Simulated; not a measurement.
# In4Sr2As4, a composed functional: a self-consistent calculation at fixed positions

Program: an electronic-structure code (development build), plane waves with its own PAW datasets. The cell is strained, with displaced atoms. It was generated, and needn't be a real material.

## Input

Lengths are in Å, energies in eV and positions fractional. Keys for the starting density, mixing and convergence are left out.

```yaml
crystal:
  lattice:
    - [2.088386, 3.708517, -0.024087]
    - [-2.100179, 3.715326, -0.013627]
    - [-0.044867, -0.093393, 18.15446]
  atoms:
    - { symbol: In, position: [0.36059, 0.313623, 0.167693] }
    - { symbol: In, position: [0.602036, 0.691684, 0.669652] }
    - { symbol: In, position: [0.325278, 0.318832, 0.324403] }
    - { symbol: In, position: [0.796135, 0.608918, 0.823698] }
    - { symbol: Sr, position: [0.047406, 0.992569, 0.985616] }
    - { symbol: Sr, position: [0.940919, 0.037089, 0.485372] }
    - { symbol: As, position: [0.350029, 0.3076, 0.617007] }
    - { symbol: As, position: [0.637733, 0.707207, 0.111817] }
    - { symbol: As, position: [0.367707, 0.369028, 0.890665] }
    - { symbol: As, position: [0.593359, 0.743798, 0.382034] }
kpoints:
  mp_grid: { grid: [3, 3, 1], shift: [0, 0, 0] }
magnetization:
  spin_polarized: false
scf:
  occupations: { method: fermi_dirac }
hamiltonian:
  pseudopotentials: { kind: paw }
  xc: { preset: r2scan0, exx: 0.079 }
basis:
  ecutwfc: 500
```

## Result

The hybrid ran on the mesh above. Its free energy and density were then corrected to a 5×5×1 mesh, by adding the change that an r2SCAN run showed between the two meshes.

- Free energy: -49020.5264 eV per cell, -4902.0526 eV per atom (its zero depends on the PAW datasets)
- Valence electrons: 132
- k-points at the start of the run: 5
- Spin: not polarised

Electrons near each atom are the smooth valence density's integral over a sphere (radii in Å: In 1.40, Sr 1.40, As 1.40). The spheres may overlap, only waves up to 11 Å⁻¹ are summed, and the values aren't ionic charges.

| Atom | Electrons |
|---|---|
| In 1 | 11.51 |
| In 2 | 11.52 |
| In 3 | 11.56 |
| In 4 | 11.49 |
| Sr 5 | 8.06 |
| Sr 6 | 8.02 |
| As 7 | 14.23 |
| As 8 | 14.23 |
| As 9 | 14.32 |
| As 10 | 14.34 |

Long-wave Fourier components of the smooth valence density, as the integral over the cell of the density times exp(-iG·r), in electrons:

| h k l | d, Å | Re | Im |
|---|---|---|---|
| 0 0 1 | 18.154 | 0.95 | -0.16 |
| 0 0 2 | 9.077 | -1.71 | 1.90 |
| 0 0 3 | 6.051 | 2.96 | -0.11 |
| 0 0 4 | 4.538 | -49.7 | 3.91 |
| 1 1 0 | 3.712 | -27.9 | 2.49 |
| 0 1 0 | 3.653 | -21.3 | 0.10 |
| 1 1 -1 | 3.644 | 3.00 | -0.92 |
| 1 0 0 | 3.643 | -34.9 | -3.18 |
| 0 0 5 | 3.631 | -2.34 | 1.50 |
| 1 1 1 | 3.629 | 0.37 | 5.21 |
| 0 1 -1 | 3.582 | -7.23 | 8.94 |
| 0 1 1 | 3.581 | -5.40 | -6.73 |
| 1 0 -1 | 3.578 | 7.22 | -6.30 |
| 1 0 1 | 3.565 | 0.80 | 6.18 |

This state isn't known to be the ground state.
